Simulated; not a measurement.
# Ir3Ce, a composed functional: a self-consistent calculation at fixed positions

Program: an electronic-structure code (development build), plane waves with its own PAW datasets. The cell is a known structure type with other elements put in, at an estimated volume. It was generated, and needn't be a real material.

## Input

Lengths are in Å, energies in eV and positions fractional. Keys for the starting density, mixing and convergence are left out.

```yaml
crystal:
  lattice:
    - [3.893362, 0.0, 0.0]
    - [0.0, 3.893362, 0.0]
    - [0.0, 0.0, 3.893362]
  atoms:
    - { symbol: Ir, position: [0.0, 0.5, 0.5] }
    - { symbol: Ir, position: [0.5, 0.0, 0.5] }
    - { symbol: Ir, position: [0.5, 0.5, 0.0] }
    - { symbol: Ce, position: [0.0, 0.0, 0.0] }
kpoints:
  mp_grid: { grid: [3, 3, 3], shift: [0, 0, 0] }
magnetization:
  spin_polarized: false
scf:
  occupations: { method: fermi_dirac, width: 0.0333 }
hamiltonian:
  pseudopotentials: { kind: paw }
  xc:
    exchange: pbe
    correlation: pbe
    exx: { coeff: 0.267, omega: 0.218 }
basis:
  ecutwfc: 420
```

## Result

The hybrid ran on the mesh above. Its free energy and density were then corrected to a 5×5×5 mesh, by adding the change that a PBE run showed between the two meshes.

- Free energy: -42391.9777 eV per cell, -10597.9944 eV per atom (its zero depends on the PAW datasets)
- Valence electrons: 63
- k-points at the start of the run: 4
- Spin: not polarised

Electrons near each atom are the smooth valence density's integral over a sphere (radii in Å: Ir 1.40, Ce 1.40). The spheres may overlap, only waves up to 11 Å⁻¹ are summed, and the values aren't ionic charges.

| Atom | Electrons |
|---|---|
| Ir 1 | 16.40 |
| Ir 2 | 16.40 |
| Ir 3 | 16.40 |
| Ce 4 | 10.01 |

Long-wave Fourier components of the smooth valence density, as the integral over the cell of the density times exp(-iG·r), in electrons:

| h k l | d, Å | Re | Im |
|---|---|---|---|
| 0 0 1 | 3.893 | -5.63 | 0.00 |
| 0 1 0 | 3.893 | -5.63 | 0.00 |
| 1 0 0 | 3.893 | -5.63 | 0.00 |
| 0 1 1 | 2.753 | -5.33 | 0.00 |
| 0 1 -1 | 2.753 | -5.33 | 0.00 |
| 1 0 1 | 2.753 | -5.33 | 0.00 |
| 1 0 -1 | 2.753 | -5.33 | 0.00 |
| 1 1 0 | 2.753 | -5.33 | 0.00 |
| 1 -1 0 | 2.753 | -5.33 | 0.00 |
| 1 1 1 | 2.248 | 22.9 | 0.00 |
| 1 1 -1 | 2.248 | 22.9 | 0.00 |
| 1 -1 1 | 2.248 | 22.9 | 0.00 |
| 1 -1 -1 | 2.248 | 22.9 | 0.00 |
| 0 0 2 | 1.947 | 17.3 | 0.00 |

This state isn't known to be the ground state. Spin polarisation was switched off, and a magnetic state may lie much lower.
